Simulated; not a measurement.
# Ru3Nb, PBE: a self-consistent calculation at fixed positions

Program: an electronic-structure code (development build), plane waves with its own PAW datasets. The cell is a crystal's, with a point defect. It was generated, and needn't be a real material.

## Input

Lengths are in Å, energies in eV and positions fractional. Keys for the starting density, mixing and convergence are left out.

```yaml
crystal:
  lattice:
    - [3.757513, -0.001493, -0.060231]
    - [-0.001493, 3.866138, 0.000687]
    - [-0.060231, 0.000687, 3.792158]
  atoms:
    - { symbol: Ru, position: [0.9762, 0.493055, 0.529641] }
    - { symbol: Nb, position: [0.502619, 0.002393, 0.508382] }
    - { symbol: Ru, position: [0.489057, 0.494868, 0.018131] }
    - { symbol: Ru, position: [0.023633, 0.02369, 0.005776] }
kpoints:
  mp_grid: { grid: [5, 5, 5], shift: [0.0, 0.5, 0.5] }
magnetization:
  spin_polarized: false
scf:
  occupations: { method: fermi_dirac }
  lower_state_search: "off"
hamiltonian:
  pseudopotentials: { kind: paw }
  xc: pbe
basis:
  ecutwfc: 420
```

## Result

- Free energy: -22188.4212 eV per cell, -5547.1053 eV per atom (its zero depends on the PAW datasets)
- Energy extrapolated to zero smearing: -22188.3540 eV per cell
- Valence electrons: 61
- k-points at the start of the run: 63
- Spin: not polarised

Electrons near each atom are the smooth valence density's integral over a sphere (radii in Å: Ru 1.40, Nb 1.40). The spheres may overlap, only waves up to 11 Å⁻¹ are summed, and the values aren't ionic charges.

| Atom | Electrons |
|---|---|
| Ru 1 | 15.58 |
| Nb 2 | 11.80 |
| Ru 3 | 15.58 |
| Ru 4 | 15.60 |

Long-wave Fourier components of the smooth valence density, as its integral over the cell times exp(-iG·r), in electrons:

| h k l | d, Å | Re | Im |
|---|---|---|---|
| 0 1 0 | 3.866 | -3.16 | -2.76 |
| 0 0 1 | 3.791 | 3.17 | 0.85 |
| 1 0 0 | 3.756 | 2.82 | -0.64 |
| 1 0 -1 | 2.712 | -2.16 | -5.27 |
| 0 1 1 | 2.707 | 2.53 | -1.73 |
| 0 1 -1 | 2.706 | 2.54 | -0.49 |
| 1 -1 0 | 2.695 | 2.77 | -0.60 |
| 1 1 0 | 2.693 | 2.46 | -3.16 |
| 1 0 1 | 2.627 | -2.83 | -1.27 |
| 1 -1 -1 | 2.221 | 24.4 | 3.44 |
| 1 1 -1 | 2.219 | 23.9 | 2.30 |
| 1 -1 1 | 2.173 | 23.9 | -1.50 |
| 1 1 1 | 2.172 | 23.5 | -2.54 |
| 0 2 0 | 1.933 | 19.4 | -0.89 |

This state isn't known to be the ground state.
